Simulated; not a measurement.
# V4F11K4, PBE: a self-consistent calculation at fixed positions

Program: an electronic-structure code (development build), plane waves with its own PAW datasets. The cell is a crystal's, with a point defect. It was generated, and needn't be a real material.

## Input

Lengths are in Å, energies in eV and positions fractional. Keys for the starting density, mixing and convergence are left out.

```yaml
crystal:
  lattice:
    - [3.947673, 4.201051, -4.025783]
    - [-3.966455, 4.259362, 4.065312]
    - [4.19478, 0.010374, 4.283263]
  atoms:
    - { symbol: V, position: [0.225892, 0.231183, 0.489553], spin: 2.0 }
    - { symbol: V, position: [0.747403, 0.745155, 0.504032], spin: -2.0 }
    - { symbol: V, position: [0.507155, 0.992563, 0.011054], spin: -2.0 }
    - { symbol: V, position: [8.0e-06, 0.494892, 0.981103], spin: 2.0 }
    - { symbol: F, position: [0.377775, 0.139625, 0.257375] }
    - { symbol: F, position: [0.868184, 0.616049, 0.242999] }
    - { symbol: F, position: [0.127863, 0.367826, 0.742961] }
    - { symbol: F, position: [0.392348, 0.117675, 0.752891] }
    - { symbol: F, position: [0.866031, 0.625516, 0.743334] }
    - { symbol: F, position: [0.132761, 0.374002, 0.254131] }
    - { symbol: F, position: [0.627067, 0.857976, 0.256673] }
    - { symbol: F, position: [0.002424, 0.993585, 0.514256] }
    - { symbol: F, position: [0.49921, 0.494891, 0.496167] }
    - { symbol: F, position: [0.738789, 0.237845, 0.012066] }
    - { symbol: F, position: [0.249483, 0.743598, 0.000647] }
    - { symbol: K, position: [0.003045, 0.006421, 0.009989] }
    - { symbol: K, position: [0.48924, 0.492168, 0.013063] }
    - { symbol: K, position: [0.757912, 0.260687, 0.50251] }
    - { symbol: K, position: [0.263291, 0.764286, 0.501016] }
kpoints:
  mp_grid: { grid: [3, 3, 3], shift: [0.0, 0.5, 0.5] }
magnetization:
  spin_polarized: true
scf:
  occupations: { method: fermi_dirac }
hamiltonian:
  pseudopotentials: { kind: paw }
  xc: pbe
basis:
  ecutwfc: 420
```

## Result

- Free energy: -26708.3384 eV per cell, -1405.7020 eV per atom (its zero depends on the PAW datasets)
- Energy extrapolated to zero smearing: -26708.3092 eV per cell
- Valence electrons: 165
- k-points at the start of the run: 14
- Spin: collinear
- Total spin moment of the cell: about -0.9 μB

Electrons near each atom are the smooth valence density's integral over a sphere (radii in Å: V 1.40, F 0.96, K 1.40). The spheres may overlap, only waves up to 11 Å⁻¹ are summed, and the values aren't ionic charges. The spin moments are the program's own, from other spheres that don't overlap.

| Atom | Electrons | Spin moment, μB |
|---|---|---|
| V 1 | 12.53 | 2.05 |
| V 2 | 12.36 | -2.11 |
| V 3 | 12.22 | -2.21 |
| V 4 | 12.16 | 2.17 |
| F 5 | 6.73 | 0.00 |
| F 6 | 6.71 | -0.01 |
| F 7 | 6.74 | 0.04 |
| F 8 | 6.72 | -0.02 |
| F 9 | 6.75 | -0.01 |
| F 10 | 6.75 | 0.03 |
| F 11 | 6.76 | -0.05 |
| F 12 | 6.74 | 0.01 |
| F 13 | 6.70 | -0.01 |
| F 14 | 6.72 | -0.01 |
| F 15 | 6.71 | -0.01 |
| K 16 | 7.83 | -0.01 |
| K 17 | 7.83 | -0.01 |
| K 18 | 7.83 | -0.01 |
| K 19 | 7.83 | -0.01 |

Long-wave Fourier components of the smooth valence density, as its integral over the cell times exp(-iG·r), in electrons:

| h k l | d, Å | Re | Im |
|---|---|---|---|
| 0 1 0 | 6.808 | -4.08 | -5.31 |
| 1 0 0 | 6.743 | 4.15 | -4.00 |
| 0 0 1 | 5.994 | -1.04 | -7.48 |
| 1 -1 0 | 5.657 | 1.42 | -5.07 |
| 0 1 1 | 4.534 | 2.17 | -4.27 |
| 1 0 -1 | 4.503 | -4.90 | -6.62 |
| 0 1 -1 | 4.464 | -3.53 | 3.74 |
| 1 0 1 | 4.457 | 1.75 | 6.81 |
| 1 1 0 | 4.230 | -33.2 | -3.78 |
| 1 -1 -1 | 4.159 | -45.5 | 4.43 |
| 1 -1 1 | 4.071 | -33.1 | -1.02 |
| 1 1 1 | 3.461 | 0.36 | 10.1 |
| 1 -2 0 | 3.458 | -3.88 | -3.43 |
| 1 1 -1 | 3.451 | 0.69 | 0.43 |

This state isn't known to be the ground state.
